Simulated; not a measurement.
# Tm2Se2Ge2, PBE +U: a self-consistent calculation at fixed positions

Program: an electronic-structure code (development build), plane waves with its own PAW datasets. The cell is a known structure type with other elements put in, then strained and with its atoms displaced. It was generated, and needn't be a real material.

## Input

Lengths are in Å, energies in eV and positions fractional. Keys for the starting density, mixing and convergence are left out.

```yaml
crystal:
  lattice:
    - [-0.003455, 3.904975, -0.007107]
    - [3.920459, -0.003455, -0.023821]
    - [2.009899, 1.966094, -8.434711]
  atoms:
    - { symbol: Tm, position: [0.129623, 0.120401, 0.729431], spin: 1.4 }
    - { symbol: Tm, position: [0.854932, 0.868369, 0.307971], spin: -1.4 }
    - { symbol: Se, position: [0.335853, 0.285765, 0.391707], spin: 0.0 }
    - { symbol: Se, position: [0.656685, 0.686782, 0.625464], spin: 0.0 }
    - { symbol: Ge, position: [0.517626, 0.01047, 0.002216], spin: 0.0 }
    - { symbol: Ge, position: [0.986651, 0.536993, 0.995648], spin: 0.0 }
  symmetry: { detect: false, time_reversal: true }
kpoints:
  mp_grid: { grid: [5, 5, 2], shift: [0.5, 0.0, 0.5] }
magnetization:
  spin_polarized: true
scf:
  occupations: { method: fermi_dirac, width: 0.0191 }
hamiltonian:
  pseudopotentials: { kind: paw }
  xc: pbe
  hubbard:
    projectors: all-electron-ortho-atomic
    sites: [{ species: Tm, l: f, u_eff: 2.19 }]
total_charge: 1
basis:
  ecutwfc: 420
```

## Result

- Free energy: -45368.0748 eV per cell, -7561.3458 eV per atom (its zero depends on the PAW datasets)
- Energy extrapolated to zero smearing: -45368.0708 eV per cell
- Valence electrons: 105
- k-points at the start of the run: 25
- Spin: collinear
- Total spin moment of the cell: about 0.0 μB

Electrons near each atom are the smooth valence density's integral over a sphere (radii in Å: Tm 1.40, Se 1.40, Ge 1.40). The spheres may overlap, only waves up to 11 Å⁻¹ are summed, and the values aren't ionic charges. The spin moments are the program's own, from other spheres that don't overlap.

| Atom | Electrons | Spin moment, μB |
|---|---|---|
| Tm 1 | 20.78 | 1.66 |
| Tm 2 | 20.75 | -1.67 |
| Se 3 | 15.09 | 0.01 |
| Se 4 | 15.08 | 0.01 |
| Ge 5 | 12.75 | 0.01 |
| Ge 6 | 12.75 | -0.01 |

Long-wave Fourier components of the smooth valence density, as its integral over the cell times exp(-iG·r), in electrons:

| h k l | d, Å | Re | Im |
|---|---|---|---|
| 0 0 1 | 8.419 | -6.57 | 2.63 |
| 0 0 2 | 4.209 | -6.30 | 7.59 |
| 0 1 1 | 3.828 | 8.16 | -0.45 |
| 0 1 0 | 3.808 | 17.5 | 2.03 |
| 1 0 1 | 3.807 | 16.1 | 1.31 |
| 1 0 0 | 3.801 | 9.60 | 2.92 |
| 0 1 2 | 3.232 | -9.50 | 6.62 |
| 1 0 2 | 3.211 | -11.9 | 6.91 |
| 1 0 -1 | 3.200 | -6.78 | -1.62 |
| 0 1 -1 | 3.196 | -7.77 | 0.54 |
| 0 0 3 | 2.806 | 49.7 | -8.60 |
| 1 -1 0 | 2.769 | 31.9 | -3.32 |
| 1 1 1 | 2.764 | 31.7 | 3.04 |
| 1 -1 -1 | 2.635 | -37.3 | -3.33 |

This state isn't known to be the ground state. An open f shell has many self-consistent states, and a run often ends in a higher one.
